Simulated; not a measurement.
# Pt2Si2Yb, PBE: a self-consistent calculation at fixed positions

Program: an electronic-structure code (development build), plane waves with its own PAW datasets. The cell is strained, with displaced atoms. It was generated, and needn't be a real material.

## Input

Lengths are in Å, energies in eV and positions fractional. Keys for the starting density, mixing and convergence are left out.

```yaml
crystal:
  lattice:
    - [-0.001016, 4.17368, -0.01906]
    - [4.093813, -0.001016, -0.027874]
    - [2.079902, 2.109242, -5.106163]
  atoms:
    - { symbol: Pt, position: [0.739142, 0.215875, 0.518122] }
    - { symbol: Pt, position: [0.254087, 0.732397, 0.506358] }
    - { symbol: Si, position: [0.409486, 0.363969, 0.232185] }
    - { symbol: Si, position: [0.628096, 0.657351, 0.730117] }
    - { symbol: Yb, position: [0.017785, 0.97505, 0.004992] }
kpoints:
  mp_grid: { grid: [5, 5, 4], shift: [0.5, 0.0, 0.5] }
magnetization:
  spin_polarized: false
scf:
  occupations: { method: fermi_dirac }
  lower_state_search: "off"
hamiltonian:
  pseudopotentials: { kind: paw }
  xc: pbe
basis:
  ecutwfc: 420
```

## Result

- Free energy: -40116.6796 eV per cell, -8023.3359 eV per atom (its zero depends on the PAW datasets)
- Energy extrapolated to zero smearing: -40116.5960 eV per cell
- Valence electrons: 68
- k-points at the start of the run: 50
- Spin: not polarised

Electrons near each atom are the smooth valence density's integral over a sphere (radii in Å: Pt 1.40, Si 1.40, Yb 1.40). The spheres may overlap, only waves up to 11 Å⁻¹ are summed, and the values aren't ionic charges.

| Atom | Electrons |
|---|---|
| Pt 1 | 17.35 |
| Pt 2 | 17.27 |
| Si 3 | 3.63 |
| Si 4 | 4.25 |
| Yb 5 | 22.02 |

Long-wave Fourier components of the smooth valence density, as its integral over the cell times exp(-iG·r), in electrons:

| h k l | d, Å | Re | Im |
|---|---|---|---|
| 0 0 1 | 5.082 | -9.25 | 1.67 |
| 1 0 1 | 3.873 | 16.4 | -2.69 |
| 1 0 0 | 3.849 | 14.4 | -1.77 |
| 0 1 1 | 3.815 | 15.1 | 2.15 |
| 0 1 0 | 3.780 | 17.5 | 3.26 |
| 1 -1 0 | 2.923 | -3.53 | -1.36 |
| 1 1 1 | 2.922 | -2.94 | -2.22 |
| 1 0 2 | 2.642 | 16.5 | -2.57 |
| 0 1 2 | 2.627 | 15.4 | 1.53 |
| 1 0 -1 | 2.619 | 17.4 | -1.25 |
| 0 1 -1 | 2.593 | 14.0 | 2.19 |
| 1 1 2 | 2.550 | 33.0 | 0.33 |
| 0 0 2 | 2.541 | 31.3 | -4.03 |
| 1 -1 -1 | 2.538 | 32.6 | -4.68 |

This state isn't known to be the ground state.
